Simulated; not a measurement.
# AuEu3O6, PBE: a self-consistent calculation at fixed positions

Program: an electronic-structure code (development build), plane waves with its own PAW datasets. The cell is strained, with displaced atoms. It was generated, and needn't be a real material.

## Input

Lengths are in Å, energies in eV and positions fractional. Keys for the starting density, mixing and convergence are left out.

```yaml
crystal:
  lattice:
    - [3.605686, 0.036585, -0.027837]
    - [-0.031272, 5.645055, -0.043807]
    - [-1.596208, -0.199451, 6.934464]
  atoms:
    - { symbol: Au, position: [0.998126, 0.003645, 0.998464] }
    - { symbol: Eu, position: [0.394919, 0.47648, 0.23942] }
    - { symbol: Eu, position: [0.620445, 0.516645, 0.766376] }
    - { symbol: O, position: [0.156234, 0.3009, 0.883619] }
    - { symbol: O, position: [0.842783, 0.691356, 0.115323] }
    - { symbol: O, position: [0.483424, 0.741602, 0.481414] }
    - { symbol: O, position: [0.518724, 0.263953, 0.526602] }
    - { symbol: O, position: [0.133484, 0.787555, 0.797449] }
    - { symbol: O, position: [0.87728, 0.20696, 0.206479] }
    - { symbol: Eu, position: [0.002039, 0.994384, 0.496065] }
kpoints:
  mp_grid: { grid: [5, 3, 3], shift: [0.0, 0.5, 0.0] }
magnetization:
  spin_polarized: false
scf:
  occupations: { method: fermi_dirac }
  lower_state_search: "off"
hamiltonian:
  pseudopotentials: { kind: paw }
  xc: pbe
basis:
  ecutwfc: 420
```

## Result

- Free energy: -42843.6678 eV per cell, -4284.3668 eV per atom (its zero depends on the PAW datasets)
- Energy extrapolated to zero smearing: -42842.5782 eV per cell
- Valence electrons: 106
- k-points at the start of the run: 23
- Spin: not polarised

Electrons near each atom are the smooth valence density's integral over a sphere (radii in Å: Au 1.40, Eu 1.40, O 0.95). The spheres may overlap, only waves up to 11 Å⁻¹ are summed, and the values aren't ionic charges.

| Atom | Electrons |
|---|---|
| Au 1 | 18.18 |
| Eu 2 | 14.88 |
| Eu 3 | 14.91 |
| O 4 | 5.65 |
| O 5 | 5.62 |
| O 6 | 5.70 |
| O 7 | 5.70 |
| O 8 | 5.68 |
| O 9 | 5.70 |
| Eu 10 | 14.81 |

Long-wave Fourier components of the smooth valence density, as its integral over the cell times exp(-iG·r), in electrons:

| h k l | d, Å | Re | Im |
|---|---|---|---|
| 0 0 1 | 6.920 | 5.19 | 0.04 |
| 0 1 0 | 5.642 | 0.75 | -0.49 |
| 0 1 -1 | 4.448 | 3.84 | -0.46 |
| 0 1 1 | 4.301 | -5.81 | -0.97 |
| 1 0 0 | 3.508 | 9.61 | 0.67 |
| 1 0 -1 | 3.470 | 18.4 | 0.34 |
| 0 0 2 | 3.460 | 4.78 | 1.29 |
| 0 1 -2 | 2.996 | 36.3 | 0.52 |
| 1 -1 0 | 2.983 | 37.2 | -1.05 |
| 1 1 0 | 2.974 | 34.5 | -0.66 |
| 1 1 -1 | 2.974 | -13.0 | -0.32 |
| 1 -1 -1 | 2.938 | -7.95 | 1.53 |
| 0 1 2 | 2.906 | 36.9 | 0.99 |
| 1 0 1 | 2.872 | 13.4 | 0.42 |

This state isn't known to be the ground state.
